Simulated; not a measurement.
# Zn6Se6, PBE: a self-consistent calculation at fixed positions

Program: an electronic-structure code (development build), plane waves with its own PAW datasets. The cell is a slab in vacuum. It was generated, and needn't be a real material.

## Input

Lengths are in Å, energies in eV and positions fractional. Keys for the starting density, mixing and convergence are left out.

```yaml
crystal:
  lattice:
    - [3.935024, 0.0, 0.0]
    - [1.626283, 7.301077, 0.0]
    - [0.0, 0.0, 26.82754391]
  atoms:
    - { symbol: Zn, position: [0.566908, 0.191478, 0.42301019] }
    - { symbol: Zn, position: [0.919936, 0.46009, 0.53323265] }
    - { symbol: Zn, position: [0.246703, 0.661321, 0.64932745] }
    - { symbol: Zn, position: [0.857258, 0.649817, 0.39714759] }
    - { symbol: Zn, position: [0.227253, 0.872191, 0.50225145] }
    - { symbol: Zn, position: [0.548759, 0.118068, 0.63388768] }
    - { symbol: Se, position: [0.467293, 0.458402, 0.37575158] }
    - { symbol: Se, position: [0.791787, 0.730187, 0.49597725] }
    - { symbol: Se, position: [0.159928, 0.984316, 0.60199863] }
    - { symbol: Se, position: [0.738579, 0.936727, 0.35067256] }
    - { symbol: Se, position: [0.146847, 0.185612, 0.48238303] }
    - { symbol: Se, position: [0.373304, 0.42994, 0.59054853] }
kpoints:
  mp_grid: { grid: [5, 3, 1], shift: [0.0, 0.5, 0.0] }
magnetization:
  spin_polarized: false
scf:
  occupations: { method: fermi_dirac }
hamiltonian:
  pseudopotentials: { kind: paw }
  xc: pbe
basis:
  ecutwfc: 420
efield:
  axis: 3
  dipole_correction: true
```

## Result

- Free energy: -52730.6883 eV per cell, -4394.2240 eV per atom (its zero depends on the PAW datasets)
- Energy extrapolated to zero smearing: -52730.6058 eV per cell
- Valence electrons: 168
- k-points at the start of the run: 8
- Spin: not polarised

Electrons near each atom are the smooth valence density's integral over a sphere (radii in Å: Zn 1.40, Se 1.40). The spheres may overlap, only waves up to 11 Å⁻¹ are summed, and the values aren't ionic charges.

| Atom | Electrons |
|---|---|
| Zn 1 | 11.30 |
| Zn 2 | 11.51 |
| Zn 3 | 11.04 |
| Zn 4 | 11.24 |
| Zn 5 | 11.63 |
| Zn 6 | 11.30 |
| Se 7 | 15.04 |
| Se 8 | 15.41 |
| Se 9 | 15.13 |
| Se 10 | 14.74 |
| Se 11 | 15.18 |
| Se 12 | 15.17 |

Long-wave Fourier components of the smooth valence density, as its integral over the cell times exp(-iG·r), in electrons:

| h k l | d, Å | Re | Im |
|---|---|---|---|
| 0 0 1 | 26.828 | -137 | 0.24 |
| 0 0 2 | 13.414 | 64.7 | -1.33 |
| 0 0 3 | 8.943 | 5.01 | 2.97 |
| 0 1 0 | 7.301 | 1.35 | 3.90 |
| 0 1 1 | 7.045 | 2.40 | -0.12 |
| 0 1 -1 | 7.045 | -2.12 | -2.82 |
| 0 0 4 | 6.707 | -35.2 | -3.62 |
| 0 1 2 | 6.413 | -5.58 | -6.03 |
| 0 1 -2 | 6.413 | 0.56 | 0.77 |
| 0 1 3 | 5.655 | 3.02 | 5.76 |
| 0 1 -3 | 5.655 | 0.34 | -1.42 |
| 0 0 5 | 5.365 | 20.0 | 1.91 |
| 0 1 4 | 4.939 | 7.01 | 7.98 |
| 0 1 -4 | 4.939 | 1.08 | 3.24 |

This state isn't known to be the ground state.
